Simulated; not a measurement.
# MnO2H2Ru4Yb2Si4, PBE: a self-consistent calculation at fixed positions

Program: an electronic-structure code (development build), plane waves with its own PAW datasets. The cell is a stack of two films. It was generated, and needn't be a real material.

## Input

Lengths are in Å, energies in eV and positions fractional. Keys for the starting density, mixing and convergence are left out.

```yaml
crystal:
  lattice:
    - [3.675772, 0.019223, -0.005189]
    - [-0.022424, -4.320388, -0.030112]
    - [-0.01815, 0.090284, 13.00417]
  atoms:
    - { symbol: Mn, position: [0.895216, 0.89886, 0.031727] }
    - { symbol: O, position: [0.394189, 0.122446, 0.096613] }
    - { symbol: O, position: [0.90321, 0.675813, 0.165226] }
    - { symbol: H, position: [0.397323, 0.342549, 0.100935] }
    - { symbol: H, position: [0.901403, 0.455924, 0.164925] }
    - { symbol: Ru, position: [0.908468, 0.913719, 0.44939] }
    - { symbol: Ru, position: [0.397786, 0.417163, 0.843526] }
    - { symbol: Ru, position: [0.401396, 0.417129, 0.446694] }
    - { symbol: Ru, position: [0.910435, 0.912389, 0.84258] }
    - { symbol: Yb, position: [0.392486, 0.913897, 0.249292] }
    - { symbol: Yb, position: [0.89527, 0.409434, 0.64383] }
    - { symbol: Si, position: [0.904209, 0.410789, 0.350682] }
    - { symbol: Si, position: [0.399319, 0.91436, 0.74236] }
    - { symbol: Si, position: [0.396868, 0.910742, 0.548069] }
    - { symbol: Si, position: [0.905134, 0.413681, 0.9392] }
kpoints:
  mp_grid: { grid: [5, 4, 2], shift: [0.5, 0.5, 0.0] }
magnetization:
  spin_polarized: false
scf:
  occupations: { method: fermi_dirac }
  lower_state_search: "off"
hamiltonian:
  pseudopotentials: { kind: paw }
  xc: pbe
basis:
  ecutwfc: 420
```

## Result

- Free energy: -58717.2484 eV per cell, -3914.4832 eV per atom (its zero depends on the PAW datasets)
- Energy extrapolated to zero smearing: -58716.9695 eV per cell
- Valence electrons: 157
- k-points at the start of the run: 20
- Spin: not polarised

Electrons near each atom are the smooth valence density's integral over a sphere (radii in Å: Mn 1.40, O 0.95, H 0.66, Ru 1.40, Yb 1.40, Si 1.40). The spheres may overlap, only waves up to 11 Å⁻¹ are summed, and the values aren't ionic charges.

| Atom | Electrons |
|---|---|
| Mn 1 | 14.58 |
| O 2 | 5.85 |
| O 3 | 5.90 |
| H 4 | 1.10 |
| H 5 | 1.11 |
| Ru 6 | 15.56 |
| Ru 7 | 15.53 |
| Ru 8 | 15.56 |
| Ru 9 | 15.58 |
| Yb 10 | 22.15 |
| Yb 11 | 22.05 |
| Si 12 | 4.07 |
| Si 13 | 4.05 |
| Si 14 | 4.09 |
| Si 15 | 4.16 |

Long-wave Fourier components of the smooth valence density, as its integral over the cell times exp(-iG·r), in electrons:

| h k l | d, Å | Re | Im |
|---|---|---|---|
| 0 0 1 | 13.003 | -5.69 | 1.46 |
| 0 0 2 | 6.502 | -2.72 | 8.41 |
| 0 0 3 | 4.334 | -16.1 | -0.48 |
| 0 1 0 | 4.320 | 10.2 | 7.63 |
| 0 1 -1 | 4.117 | -0.25 | 37.9 |
| 0 1 1 | 4.083 | 36.9 | -16.4 |
| 1 0 0 | 3.676 | 10.4 | 5.30 |
| 0 1 -2 | 3.621 | 3.13 | -11.3 |
| 0 1 2 | 3.575 | -6.72 | 2.28 |
| 1 0 -1 | 3.540 | 16.1 | -20.3 |
| 1 0 1 | 3.534 | -15.4 | 20.2 |
| 0 0 4 | 3.251 | -5.35 | 6.05 |
| 1 0 -2 | 3.204 | 3.79 | 25.7 |
| 1 0 2 | 3.196 | 26.9 | -1.23 |

This state isn't known to be the ground state.
